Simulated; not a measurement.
# Be4As4, PBE: a self-consistent calculation at fixed positions

Program: an electronic-structure code (development build), plane waves with its own PAW datasets. The cell is a known structure type with other elements put in, at an estimated volume. It was generated, and needn't be a real material.

## Input

Lengths are in Å, energies in eV and positions fractional. Keys for the starting density, mixing and convergence are left out.

```yaml
crystal:
  lattice:
    - [5.983139, 0.0, 0.0]
    - [0.0, 5.520604, 0.0]
    - [0.0, 0.0, 3.352173]
  atoms:
    - { symbol: Be, position: [0.19, 0.01, 0.25] }
    - { symbol: Be, position: [0.81, 0.99, 0.75] }
    - { symbol: Be, position: [0.69, 0.49, 0.75] }
    - { symbol: Be, position: [0.31, 0.51, 0.25] }
    - { symbol: As, position: [0.58, 0.2, 0.25] }
    - { symbol: As, position: [0.42, 0.8, 0.75] }
    - { symbol: As, position: [0.08, 0.3, 0.75] }
    - { symbol: As, position: [0.92, 0.7, 0.25] }
kpoints:
  mp_grid: { grid: [3, 3, 5], shift: [0.5, 0.5, 0.5] }
magnetization:
  spin_polarized: false
scf:
  occupations: { method: fermi_dirac }
  lower_state_search: "off"
hamiltonian:
  pseudopotentials: { kind: paw }
  xc: pbe
basis:
  ecutwfc: 420
```

## Result

- Free energy: -19793.4010 eV per cell, -2474.1751 eV per atom (its zero depends on the PAW datasets)
- Energy extrapolated to zero smearing: -19793.3396 eV per cell
- Valence electrons: 68
- k-points at the start of the run: 12
- Spin: not polarised

Electrons near each atom are the smooth valence density's integral over a sphere (radii in Å: Be 1.31, As 1.40). The spheres may overlap, only waves up to 11 Å⁻¹ are summed, and the values aren't ionic charges.

| Atom | Electrons |
|---|---|
| Be 1 | 1.93 |
| Be 2 | 1.93 |
| Be 3 | 1.93 |
| Be 4 | 1.93 |
| As 5 | 14.15 |
| As 6 | 14.15 |
| As 7 | 14.15 |
| As 8 | 14.15 |

Long-wave Fourier components of the smooth valence density, as its integral over the cell times exp(-iG·r), in electrons:

| h k l | d, Å | Re | Im |
|---|---|---|---|
| 1 1 0 | 4.057 | -11.3 | 0.00 |
| 1 -1 0 | 4.057 | -11.3 | 0.00 |
| 2 0 0 | 2.992 | 19.9 | 0.00 |
| 1 0 1 | 2.925 | 17.2 | 0.00 |
| 1 0 -1 | 2.925 | -17.2 | 0.00 |
| 0 2 0 | 2.760 | -29.2 | 0.00 |
| 2 1 0 | 2.630 | -29.4 | 0.00 |
| 2 -1 0 | 2.630 | 29.4 | 0.00 |
| 1 1 1 | 2.584 | 30.0 | 0.00 |
| 1 1 -1 | 2.584 | -30.0 | 0.00 |
| 1 -1 1 | 2.584 | -30.0 | 0.00 |
| 1 -1 -1 | 2.584 | 30.0 | 0.00 |
| 1 2 0 | 2.506 | 9.87 | 0.00 |
| 1 -2 0 | 2.506 | -9.87 | 0.00 |

This state isn't known to be the ground state.
